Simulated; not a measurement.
# IPS2, r2SCAN: a self-consistent calculation at fixed positions

Program: an electronic-structure code (development build), plane waves with its own PAW datasets. The cell is a known structure type with other elements put in, then strained and with its atoms displaced. It was generated, and needn't be a real material.

## Input

Lengths are in Å, energies in eV and positions fractional. Keys for the starting density, mixing and convergence are left out.

```yaml
crystal:
  lattice:
    - [2.176037, 3.598092, 0.018516]
    - [-1.984933, 3.487758, -0.035524]
    - [0.030016, -2.378979, 7.295899]
  atoms:
    - { symbol: I, position: [0.878281, 0.097588, 0.978196] }
    - { symbol: P, position: [0.550999, 0.41105, 0.519356] }
    - { symbol: S, position: [0.192961, 0.269469, 0.70578] }
    - { symbol: S, position: [0.727206, 0.908772, 0.32723] }
kpoints:
  mp_grid: { grid: [5, 5, 3], shift: [0.5, 0.0, 0.5] }
magnetization:
  spin_polarized: false
scf:
  occupations: { method: fermi_dirac }
  lower_state_search: "off"
hamiltonian:
  pseudopotentials: { kind: paw }
  xc: r2scan
basis:
  ecutwfc: 500
```

## Result

- Free energy: -10096.8443 eV per cell, -2524.2111 eV per atom (its zero depends on the PAW datasets)
- Energy extrapolated to zero smearing: -10096.7742 eV per cell
- Valence electrons: 34
- k-points at the start of the run: 38
- Spin: not polarised

Electrons near each atom are the smooth valence density's integral over a sphere (radii in Å: I 1.40, P 1.39, S 1.32). The spheres may overlap, only waves up to 11 Å⁻¹ are summed, and the values aren't ionic charges.

| Atom | Electrons |
|---|---|
| I 1 | 14.92 |
| P 2 | 4.27 |
| S 3 | 4.97 |
| S 4 | 5.24 |

Long-wave Fourier components of the smooth valence density, as its integral over the cell times exp(-iG·r), in electrons:

| h k l | d, Å | Re | Im |
|---|---|---|---|
| 0 0 1 | 7.288 | 7.27 | 2.95 |
| 0 0 2 | 3.644 | 8.80 | 3.65 |
| 1 0 0 | 3.632 | 6.87 | 8.91 |
| 1 1 -1 | 3.497 | 8.25 | -0.38 |
| 1 0 -1 | 3.459 | 5.52 | 4.02 |
| 0 1 0 | 3.445 | 9.70 | -8.87 |
| 1 1 0 | 3.361 | 7.96 | 3.74 |
| 0 1 -1 | 3.360 | 4.17 | -3.51 |
| 1 0 1 | 3.076 | 12.5 | 8.05 |
| 1 1 -2 | 2.979 | 16.2 | -0.99 |
| 0 1 1 | 2.916 | 12.5 | -5.98 |
| 1 0 -2 | 2.784 | 9.42 | 5.76 |
| 0 1 -2 | 2.768 | 6.28 | -8.73 |
| 1 1 1 | 2.743 | 10.7 | 1.08 |

This state isn't known to be the ground state.
